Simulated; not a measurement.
# LuO6RuBa2, PBE: a self-consistent calculation at fixed positions

Program: an electronic-structure code (development build), plane waves with its own PAW datasets. The cell is strained, with displaced atoms. It was generated, and needn't be a real material.

## Input

Lengths are in Å, energies in eV and positions fractional. Keys for the starting density, mixing and convergence are left out.

```yaml
crystal:
  lattice:
    - [-0.03888, 4.242242, 4.048093]
    - [4.184731, -0.007327, 4.01654]
    - [4.033668, 4.059626, 0.143736]
  atoms:
    - { symbol: Lu, position: [0.985447, 0.024841, 0.986559] }
    - { symbol: O, position: [0.735749, 0.267641, 0.258757] }
    - { symbol: O, position: [0.239158, 0.771516, 0.271117] }
    - { symbol: O, position: [0.253795, 0.746088, 0.730059] }
    - { symbol: O, position: [0.715168, 0.252308, 0.731369] }
    - { symbol: O, position: [0.266263, 0.269479, 0.704804] }
    - { symbol: O, position: [0.734063, 0.754911, 0.263472] }
    - { symbol: Ru, position: [0.52132, 0.507193, 0.482028] }
    - { symbol: Ba, position: [0.238462, 0.253734, 0.257367] }
    - { symbol: Ba, position: [0.743858, 0.75751, 0.769919] }
kpoints:
  mp_grid: { grid: [4, 4, 4], shift: [0.5, 0.0, 0.5] }
magnetization:
  spin_polarized: false
scf:
  occupations: { method: fermi_dirac, width: 0.0815 }
  lower_state_search: "off"
hamiltonian:
  pseudopotentials: { kind: paw }
  xc: pbe
basis:
  ecutwfc: 420
```

## Result

- Free energy: -35922.9251 eV per cell, -3592.2925 eV per atom (its zero depends on the PAW datasets)
- Energy extrapolated to zero smearing: -35922.8403 eV per cell
- Valence electrons: 97
- k-points at the start of the run: 32
- Spin: not polarised

Electrons near each atom are the smooth valence density's integral over a sphere (radii in Å: Lu 1.40, O 0.95, Ru 1.40, Ba 1.40). The spheres may overlap, only waves up to 11 Å⁻¹ are summed, and the values aren't ionic charges.

| Atom | Electrons |
|---|---|
| Lu 1 | 23.47 |
| O 2 | 5.74 |
| O 3 | 5.65 |
| O 4 | 5.67 |
| O 5 | 5.76 |
| O 6 | 5.73 |
| O 7 | 5.79 |
| Ru 8 | 16.19 |
| Ba 9 | 7.43 |
| Ba 10 | 7.44 |

Long-wave Fourier components of the smooth valence density, as its integral over the cell times exp(-iG·r), in electrons:

| h k l | d, Å | Re | Im |
|---|---|---|---|
| 1 0 0 | 4.801 | 6.11 | 3.33 |
| 0 1 0 | 4.752 | 7.73 | -2.62 |
| 1 1 1 | 4.750 | 4.07 | 1.03 |
| 0 0 1 | 4.527 | 4.57 | 0.11 |
| 1 0 1 | 4.148 | 31.3 | 3.95 |
| 0 1 1 | 4.124 | 31.1 | 0.16 |
| 1 1 0 | 3.957 | 30.9 | -2.15 |
| 1 -1 0 | 2.995 | 24.1 | 2.06 |
| 2 1 1 | 2.928 | 24.2 | -1.40 |
| 1 2 1 | 2.898 | 23.1 | -3.45 |
| 1 1 2 | 2.859 | 23.6 | 1.33 |
| 1 0 -1 | 2.814 | 22.9 | 0.95 |
| 0 1 -1 | 2.802 | 22.5 | -3.67 |
| 2 0 1 | 2.547 | 8.44 | 5.93 |

This state isn't known to be the ground state.
